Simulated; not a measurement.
# C2H5, a composed functional: a self-consistent calculation at fixed positions

Program: an electronic-structure code (development build), plane waves with its own PAW datasets. The system is an isolated atom, molecule or cluster in a periodic box.

## Input

Lengths are in Å, energies in eV and positions fractional. Keys for the starting density, mixing and convergence are left out.

```yaml
crystal:
  lattice:
    - [11.491042, 0.0, 0.0]
    - [0.0, 11.158105, 0.0]
    - [0.0, 0.0, 11.726139]
  atoms:
    - { symbol: C, position: [0.466744103, 0.492708424, 0.457269813] }
    - { symbol: C, position: [0.54029413, 0.426459255, 0.546113108], spin: 1.0 }
    - { symbol: H, position: [0.450656723, 0.586186721, 0.489184677] }
    - { symbol: H, position: [0.38462185, 0.450747358, 0.446684349] }
    - { symbol: H, position: [0.511058491, 0.494872546, 0.378475688] }
    - { symbol: H, position: [0.61537815, 0.476130463, 0.563283744] }
    - { symbol: H, position: [0.490476486, 0.413813279, 0.621524312] }
kpoints:
  mp_grid: { grid: [1, 1, 1], shift: [0.0, 0.0, 0.0] }
magnetization:
  spin_polarized: true
scf:
  occupations: { method: gaussian, width: 0.025 }
hamiltonian:
  pseudopotentials: { kind: paw }
  xc: { exchange: r2scan, correlation: pbesol }
basis:
  ecutwfc: 500
```

## Result

- Free energy: -585.0585 eV per cell, -83.5798 eV per atom (its zero depends on the PAW datasets)
- Energy extrapolated to zero smearing: -585.0585 eV per cell
- Valence electrons: 13
- k-points at the start of the run: 1
- Spin: collinear
- Total spin moment of the cell: about 1.0 μB

Electrons near each atom are the smooth valence density's integral over a sphere (radii in Å: C 1.06, H 0.66). The spheres may overlap, only waves up to 11 Å⁻¹ are summed, and the values aren't ionic charges. The spin moments are the program's own, from other spheres that don't overlap.

| Atom | Electrons | Spin moment, μB |
|---|---|---|
| C 1 | 4.67 | 0.00 |
| C 2 | 4.31 | 0.16 |
| H 3 | 0.84 | 0.03 |
| H 4 | 0.93 | 0.00 |
| H 5 | 0.93 | 0.01 |
| H 6 | 0.95 | 0.00 |
| H 7 | 0.92 | 0.00 |

Long-wave Fourier components of the smooth valence density, as its integral over the cell times exp(-iG·r), in electrons:

| h k l | d, Å | Re | Im |
|---|---|---|---|
| 0 0 1 | 11.726 | -11.6 | 0.06 |
| 1 0 0 | 11.491 | -11.8 | -0.09 |
| 0 1 0 | 11.158 | -11.8 | -2.42 |
| 1 0 1 | 8.207 | 9.69 | 0.08 |
| 1 0 -1 | 8.207 | 11.4 | 0.16 |
| 0 1 1 | 8.083 | 11.3 | 2.22 |
| 0 1 -1 | 8.083 | 9.77 | 1.97 |
| 1 1 0 | 8.005 | 11.1 | 2.33 |
| 1 -1 0 | 8.005 | 10.3 | -2.04 |
| 1 1 1 | 6.611 | -9.89 | -2.00 |
| 1 1 -1 | 6.611 | -10.1 | -2.10 |
| 1 -1 1 | 6.611 | -7.63 | 1.39 |
| 1 -1 -1 | 6.611 | -10.7 | 2.07 |
| 0 0 2 | 5.863 | 8.22 | -0.07 |

This state isn't known to be the ground state.
